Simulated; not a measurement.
# Sr4O8Cd2, r2SCAN: a self-consistent calculation at fixed positions

Program: an electronic-structure code (development build), plane waves with its own PAW datasets. The cell is a known structure type with other elements put in, at an estimated volume. It was generated, and needn't be a real material.

## Input

Lengths are in Å, energies in eV and positions fractional. Keys for the starting density, mixing and convergence are left out.

```yaml
crystal:
  lattice:
    - [0.0, 4.757967, 4.757967]
    - [4.757967, 0.0, 4.757967]
    - [4.757967, 4.757967, 0.0]
  atoms:
    - { symbol: Sr, position: [0.625, 0.625, 0.625] }
    - { symbol: Sr, position: [0.125, 0.625, 0.625] }
    - { symbol: Sr, position: [0.625, 0.625, 0.125] }
    - { symbol: Sr, position: [0.625, 0.125, 0.625] }
    - { symbol: O, position: [0.865, 0.865, 0.865] }
    - { symbol: O, position: [0.845, 0.385, 0.385] }
    - { symbol: O, position: [0.865, 0.865, 0.405] }
    - { symbol: O, position: [0.385, 0.845, 0.385] }
    - { symbol: O, position: [0.405, 0.865, 0.865] }
    - { symbol: O, position: [0.385, 0.385, 0.385] }
    - { symbol: O, position: [0.865, 0.405, 0.865] }
    - { symbol: O, position: [0.385, 0.385, 0.845] }
    - { symbol: Cd, position: [0.0, 0.0, 0.0] }
    - { symbol: Cd, position: [0.25, 0.25, 0.25] }
kpoints:
  mp_grid: { grid: [4, 4, 4], shift: [0.0, 0.0, 0.0] }
magnetization:
  spin_polarized: false
scf:
  occupations: { method: fermi_dirac, width: 0.0158 }
  lower_state_search: "off"
hamiltonian:
  pseudopotentials: { kind: paw }
  xc: r2scan
basis:
  ecutwfc: 500
```

## Result

- Free energy: -35304.4912 eV per cell, -2521.7494 eV per atom (its zero depends on the PAW datasets)
- Energy extrapolated to zero smearing: -35304.4696 eV per cell
- Valence electrons: 128
- k-points at the start of the run: 8
- Spin: not polarised

Electrons near each atom are the smooth valence density's integral over a sphere (radii in Å: Sr 1.40, O 0.95, Cd 1.40). The spheres may overlap, only waves up to 11 Å⁻¹ are summed, and the values aren't ionic charges.

| Atom | Electrons |
|---|---|
| Sr 1 | 8.48 |
| Sr 2 | 8.48 |
| Sr 3 | 8.48 |
| Sr 4 | 8.48 |
| O 5 | 5.62 |
| O 6 | 5.62 |
| O 7 | 5.62 |
| O 8 | 5.62 |
| O 9 | 5.62 |
| O 10 | 5.62 |
| O 11 | 5.62 |
| O 12 | 5.62 |
| Cd 13 | 18.66 |
| Cd 14 | 18.66 |

Long-wave Fourier components of the smooth valence density, as its integral over the cell times exp(-iG·r), in electrons:

| h k l | d, Å | Re | Im |
|---|---|---|---|
| 0 0 1 | 5.494 | 3.59 | -3.59 |
| 0 1 0 | 5.494 | 3.59 | -3.59 |
| 1 0 0 | 5.494 | 3.59 | -3.59 |
| 1 1 1 | 5.494 | 3.59 | 3.59 |
| 0 1 -1 | 3.364 | 29.4 | 0.00 |
| 1 0 -1 | 3.364 | 29.4 | 0.00 |
| 1 1 2 | 3.364 | 29.4 | 0.00 |
| 1 2 1 | 3.364 | 29.4 | 0.00 |
| 1 -1 0 | 3.364 | 29.4 | 0.00 |
| 2 1 1 | 3.364 | 29.4 | 0.00 |
| 1 1 -1 | 2.869 | 18.6 | -18.6 |
| 1 2 0 | 2.869 | 18.6 | 18.6 |
| 2 1 0 | 2.869 | 18.6 | 18.6 |
| 2 2 1 | 2.869 | 18.6 | -18.6 |

This state isn't known to be the ground state.
